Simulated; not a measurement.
# C4OH8, a composed functional: a self-consistent calculation at fixed positions

Program: an electronic-structure code (development build), plane waves with its own PAW datasets. The system is an isolated atom, molecule or cluster in a periodic box.

## Input

Lengths are in Å, energies in eV and positions fractional. Keys for the starting density, mixing and convergence are left out.

```yaml
crystal:
  lattice:
    - [12.588243, 0.0, 0.0]
    - [0.0, 12.6536, 0.0]
    - [0.0, 0.0, 12.638085]
  atoms:
    - { symbol: C, position: [0.442325158, 0.5616062, 0.499560446] }
    - { symbol: C, position: [0.492793858, 0.50303831, 0.406731869] }
    - { symbol: O, position: [0.550130415, 0.412767529, 0.445879117] }
    - { symbol: C, position: [0.563959436, 0.427637401, 0.557252336] }
    - { symbol: C, position: [0.488348998, 0.509297764, 0.598707034] }
    - { symbol: H, position: [0.461090042, 0.645105136, 0.497314195] }
    - { symbol: H, position: [0.356737447, 0.549901747, 0.498406659] }
    - { symbol: H, position: [0.546232287, 0.558730966, 0.368015539] }
    - { symbol: H, position: [0.4326156, 0.479938621, 0.355330542] }
    - { symbol: H, position: [0.643262553, 0.450819289, 0.574146352] }
    - { symbol: H, position: [0.550270393, 0.354894864, 0.594006182] }
    - { symbol: H, position: [0.529751727, 0.566860814, 0.644669458] }
    - { symbol: H, position: [0.426312787, 0.47694038, 0.6446199] }
kpoints:
  mp_grid: { grid: [1, 1, 1], shift: [0.0, 0.0, 0.0] }
magnetization:
  spin_polarized: false
scf:
  occupations: { method: gaussian, width: 0.1715 }
  lower_state_search: "off"
hamiltonian:
  pseudopotentials: { kind: paw }
  xc: { exchange: { pbe: 0.87, slater: 0.13 }, correlation: pbe }
basis:
  ecutwfc: 420
```

## Result

- Free energy: -1687.8734 eV per cell, -129.8364 eV per atom (its zero depends on the PAW datasets)
- Energy extrapolated to zero smearing: -1687.8734 eV per cell
- Valence electrons: 30
- k-points at the start of the run: 1
- Spin: not polarised

Electrons near each atom are the smooth valence density's integral over a sphere (radii in Å: C 1.06, O 0.95, H 0.66). The spheres may overlap, only waves up to 11 Å⁻¹ are summed, and the values aren't ionic charges.

| Atom | Electrons |
|---|---|
| C 1 | 4.69 |
| C 2 | 4.82 |
| O 3 | 5.93 |
| C 4 | 4.90 |
| C 5 | 4.77 |
| H 6 | 0.89 |
| H 7 | 0.89 |
| H 8 | 0.89 |
| H 9 | 0.95 |
| H 10 | 0.93 |
| H 11 | 0.95 |
| H 12 | 0.91 |
| H 13 | 0.93 |

Long-wave Fourier components of the smooth valence density, as its integral over the cell times exp(-iG·r), in electrons:

| h k l | d, Å | Re | Im |
|---|---|---|---|
| 0 1 0 | 12.654 | -26.6 | -2.63 |
| 0 0 1 | 12.638 | -25.5 | 0.41 |
| 1 0 0 | 12.588 | -27.3 | 1.26 |
| 0 1 1 | 8.942 | 22.5 | 2.01 |
| 0 1 -1 | 8.942 | 22.6 | 2.68 |
| 1 1 0 | 8.924 | 27.0 | 1.50 |
| 1 -1 0 | 8.924 | 21.4 | -3.23 |
| 1 0 1 | 8.919 | 22.9 | -1.34 |
| 1 0 -1 | 8.919 | 23.4 | -0.93 |
| 1 1 1 | 7.290 | -22.7 | -1.05 |
| 1 1 -1 | 7.290 | -23.4 | -1.59 |
| 1 -1 1 | 7.290 | -17.8 | 2.97 |
| 1 -1 -1 | 7.290 | -17.9 | 2.91 |
| 0 2 0 | 6.327 | 18.2 | 4.02 |

This state isn't known to be the ground state.
